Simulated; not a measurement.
# SnSrMn2S4, PBE with spin-orbit coupling: a self-consistent calculation at fixed positions

Program: an electronic-structure code (development build), plane waves with its own PAW datasets. The cell is a known structure type with other elements put in, at an estimated volume. It was generated, and needn't be a real material.

## Input

Lengths are in Å, energies in eV and positions fractional. Keys for the starting density, mixing and convergence are left out.

```yaml
crystal:
  lattice:
    - [-3.390316, 3.390316, 4.031314]
    - [3.390316, -3.390316, 4.031314]
    - [3.390316, 3.390316, -4.031314]
  atoms:
    - { symbol: Sn, position: [0.0, 0.0, 0.0] }
    - { symbol: Sr, position: [0.5, 0.5, 0.0] }
    - { symbol: Mn, position: [0.25, 0.75, 0.5], spin: 4.5, spin_axis: [0.54122, 0.54122, -0.64355] }
    - { symbol: Mn, position: [0.75, 0.25, 0.5], spin: 4.5, spin_axis: [0.54122, 0.54122, -0.64355] }
    - { symbol: S, position: [0.03526, 0.03526, 0.4132] }
    - { symbol: S, position: [0.96474, 0.37794, 0.0] }
    - { symbol: S, position: [0.62206, 0.62206, 0.5868] }
    - { symbol: S, position: [0.37794, 0.96474, 0.0] }
kpoints:
  mp_grid: { grid: [4, 4, 4], shift: [0.0, 0.0, 0.0] }
magnetization:
  noncollinear: true
  spin_orbit: true
scf:
  occupations: { method: fermi_dirac, width: 0.1204 }
hamiltonian:
  pseudopotentials: { kind: paw_fr }
  xc: pbe
basis:
  ecutwfc: 420
```

## Result

- Free energy: -20982.3886 eV per cell, -2622.7986 eV per atom (its zero depends on the PAW datasets)
- Energy extrapolated to zero smearing: -20982.2884 eV per cell
- Valence electrons: 78
- k-points at the start of the run: 36
- Spin: spinor wavefunctions
- Total spin moment of the cell: about (5.8, 5.8, -0.2) μB

Electrons near each atom are the smooth valence density's integral over a sphere (radii in Å: Sn 1.40, Sr 1.40, Mn 1.40, S 1.32). The spheres may overlap, only waves up to 11 Å⁻¹ are summed, and the values aren't ionic charges. The spin moments are the program's own, under a smooth weight round each atom that overlaps its neighbours', so an atom can show some of a neighbour's spin and they needn't add up to the total.

| Atom | Electrons | Spin moment (x, y, z), μB |
|---|---|---|
| Sn 1 | 12.44 | -0.03, -0.03, 0.00 |
| Sr 2 | 7.96 | -0.01, -0.01, 0.00 |
| Mn 3 | 14.02 | 2.58, 2.58, -0.11 |
| Mn 4 | 14.02 | 2.58, 2.58, -0.11 |
| S 5 | 5.40 | 0.03, 0.03, 0.00 |
| S 6 | 5.40 | 0.03, 0.03, 0.00 |
| S 7 | 5.40 | 0.03, 0.03, 0.00 |
| S 8 | 5.40 | 0.03, 0.03, 0.00 |

Long-wave Fourier components of the smooth valence density, as its integral over the cell times exp(-iG·r), in electrons:

| h k l | d, Å | Re | Im |
|---|---|---|---|
| 0 1 0 | 5.189 | 6.34 | 0.00 |
| 0 1 -1 | 5.189 | 6.34 | 0.00 |
| 1 0 0 | 5.189 | 6.34 | 0.00 |
| 1 0 -1 | 5.189 | 6.34 | 0.00 |
| 0 0 1 | 4.795 | -6.36 | 0.00 |
| 1 -1 0 | 4.795 | -6.36 | 0.00 |
| 1 1 -1 | 4.031 | -16.3 | 0.00 |
| 1 -1 1 | 3.390 | 25.4 | 0.00 |
| 1 -1 -1 | 3.390 | 25.4 | 0.00 |
| 0 2 -1 | 3.086 | 33.6 | 8.64 |
| 1 1 0 | 3.086 | 33.6 | -8.64 |
| 1 1 -2 | 3.086 | 33.6 | -8.64 |
| 2 0 -1 | 3.086 | 33.6 | 8.64 |
| 0 1 1 | 2.838 | 2.40 | -4.29 |

This state isn't known to be the ground state.
